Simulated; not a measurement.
# Cd2Lu4S8, PBE: a self-consistent calculation at fixed positions

Program: an electronic-structure code (development build), plane waves with its own PAW datasets. The cell is a slab in vacuum. It was generated, and needn't be a real material.

## Input

Lengths are in Å, energies in eV and positions fractional. Keys for the starting density, mixing and convergence are left out.

```yaml
crystal:
  lattice:
    - [7.700619, 0.0, 0.0]
    - [3.668948, 6.728103, 0.0]
    - [0.0, 0.0, 17.156543]
  atoms:
    - { symbol: Cd, position: [0.149215, 0.181652, 0.182032] }
    - { symbol: Cd, position: [0.491098, 0.524073, 0.283849] }
    - { symbol: Lu, position: [0.677156, 0.650562, 0.049372] }
    - { symbol: Lu, position: [0.660044, 0.201014, 0.045347] }
    - { symbol: Lu, position: [0.181068, 0.663552, 0.038213] }
    - { symbol: Lu, position: [0.856465, 0.829787, 0.226213] }
    - { symbol: S, position: [0.627986, 0.69937, 0.326152] }
    - { symbol: S, position: [0.977665, 0.524326, 0.140804] }
    - { symbol: S, position: [0.169391, 0.670979, 0.314266] }
    - { symbol: S, position: [0.182602, 0.154633, 0.324441] }
    - { symbol: S, position: [0.655776, 0.203036, 0.329584] }
    - { symbol: S, position: [0.005196, 0.013633, 0.134195] }
    - { symbol: S, position: [0.512315, 0.53327, 0.148377] }
    - { symbol: S, position: [0.48411, 0.012744, 0.134804] }
kpoints:
  mp_grid: { grid: [3, 3, 1], shift: [0.5, 0.5, 0.0] }
magnetization:
  spin_polarized: false
scf:
  occupations: { method: fermi_dirac }
  lower_state_search: "off"
hamiltonian:
  pseudopotentials: { kind: paw }
  xc: pbe
basis:
  ecutwfc: 420
```

## Result

- Free energy: -82657.7183 eV per cell, -5904.1227 eV per atom (its zero depends on the PAW datasets)
- Energy extrapolated to zero smearing: -82657.5399 eV per cell
- Valence electrons: 188
- k-points at the start of the run: 5
- Spin: not polarised

Electrons near each atom are the smooth valence density's integral over a sphere (radii in Å: Cd 1.40, Lu 1.40, S 1.32). The spheres may overlap, only waves up to 11 Å⁻¹ are summed, and the values aren't ionic charges.

| Atom | Electrons |
|---|---|
| Cd 1 | 19.08 |
| Cd 2 | 19.37 |
| Lu 3 | 22.81 |
| Lu 4 | 22.64 |
| Lu 5 | 22.58 |
| Lu 6 | 22.79 |
| S 7 | 5.22 |
| S 8 | 5.49 |
| S 9 | 5.30 |
| S 10 | 4.91 |
| S 11 | 5.11 |
| S 12 | 5.50 |
| S 13 | 5.43 |
| S 14 | 5.32 |

Long-wave Fourier components of the smooth valence density, as its integral over the cell times exp(-iG·r), in electrons:

| h k l | d, Å | Re | Im |
|---|---|---|---|
| 0 0 1 | 17.157 | 82.6 | -121 |
| 0 0 2 | 8.578 | -9.47 | -54.4 |
| 1 0 0 | 6.761 | -7.91 | 20.3 |
| 0 1 0 | 6.728 | -17.2 | 23.5 |
| 1 1 0 | 6.606 | 17.7 | 16.6 |
| 1 0 1 | 6.290 | 8.51 | 14.7 |
| 1 0 -1 | 6.290 | -9.28 | 14.8 |
| 0 1 1 | 6.264 | 3.98 | 16.6 |
| 0 1 -1 | 6.264 | -21.0 | 7.02 |
| 1 1 1 | 6.164 | 12.2 | 6.19 |
| 1 1 -1 | 6.164 | 1.09 | 17.1 |
| 0 0 3 | 5.719 | 29.8 | -15.8 |
| 1 0 2 | 5.310 | -4.51 | -4.03 |
| 1 0 -2 | 5.310 | -19.9 | 21.6 |

This state isn't known to be the ground state.
